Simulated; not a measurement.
# Fe2Li2O4, r2SCAN +U: a self-consistent calculation at fixed positions

Program: an electronic-structure code (development build), plane waves with its own PAW datasets. The cell is a known structure type with other elements put in, at an estimated volume. It was generated, and needn't be a real material.

## Input

Lengths are in Å, energies in eV and positions fractional. Keys for the starting density, mixing and convergence are left out.

```yaml
crystal:
  lattice:
    - [0.0, 4.86215948, 0.0]
    - [2.80717006, 0.0, 0.0]
    - [0.0, -1.6207161, 5.11290127]
  atoms:
    - { symbol: Fe, position: [0.0, 0.5, 0.5] }
    - { symbol: Fe, position: [0.5, 0.0, 0.5] }
    - { symbol: Li, position: [0.0, 0.0, 0.0] }
    - { symbol: Li, position: [0.5, 0.5, 0.0] }
    - { symbol: O, position: [0.235, 0.0, 0.705] }
    - { symbol: O, position: [0.735, 0.5, 0.705] }
    - { symbol: O, position: [0.265, 0.5, 0.295] }
    - { symbol: O, position: [0.765, 0.0, 0.295] }
kpoints:
  mp_grid: { grid: [4, 6, 4], shift: [0.0, 0.0, 0.5] }
magnetization:
  spin_polarized: true
scf:
  occupations: { method: fermi_dirac }
hamiltonian:
  pseudopotentials: { kind: paw }
  xc: r2scan
  hubbard:
    projectors: all-electron-ortho-atomic
    sites:
      - { species: Fe, l: d, u_eff: 6.55 }
      - { species: O, l: p, u_eff: 5.25 }
basis:
  ecutwfc: 500
```

## Result

- Free energy: -11649.6417 eV per cell, -1456.2052 eV per atom (its zero depends on the PAW datasets)
- Energy extrapolated to zero smearing: -11649.6417 eV per cell
- Valence electrons: 62
- k-points at the start of the run: 48 (the crystal's symmetry wasn't imposed)
- Spin: collinear
- Total spin moment of the cell: about 10.0 μB

Electrons near each atom are the smooth valence density's integral over a sphere (radii in Å: Fe 1.40, Li 1.40, O 0.95). The spheres may overlap, only waves up to 11 Å⁻¹ are summed, and the values aren't ionic charges. The spin moments are the program's own, from other spheres that don't overlap.

| Atom | Electrons | Spin moment, μB |
|---|---|---|
| Fe 1 | 16.55 | 4.13 |
| Fe 2 | 16.55 | 4.13 |
| Li 3 | 3.00 | 0.01 |
| Li 4 | 3.00 | 0.01 |
| O 5 | 5.96 | 0.23 |
| O 6 | 5.96 | 0.23 |
| O 7 | 5.96 | 0.23 |
| O 8 | 5.96 | 0.23 |

Long-wave Fourier components of the smooth valence density, as its integral over the cell times exp(-iG·r), in electrons:

| h k l | d, Å | Re | Im |
|---|---|---|---|
| 0 0 1 | 5.113 | -28.8 | 0.00 |
| 0 0 2 | 2.557 | 9.59 | 0.00 |
| 1 1 0 | 2.401 | -14.5 | 0.00 |
| 1 -1 0 | 2.401 | -14.5 | 0.00 |
| 2 0 -1 | 2.401 | -14.5 | 0.00 |
| 2 0 0 | 2.317 | 7.32 | 0.00 |
| 1 1 -1 | 2.317 | 7.32 | 0.00 |
| 1 -1 -1 | 2.317 | 7.32 | 0.00 |
| 1 1 1 | 2.053 | 32.1 | 0.00 |
| 1 -1 1 | 2.053 | 32.1 | 0.00 |
| 2 0 -2 | 2.053 | 32.1 | 0.00 |
| 2 0 1 | 1.905 | -7.66 | 0.00 |
| 1 1 -2 | 1.905 | -7.66 | 0.00 |
| 1 -1 -2 | 1.905 | -7.66 | 0.00 |

This state isn't known to be the ground state.
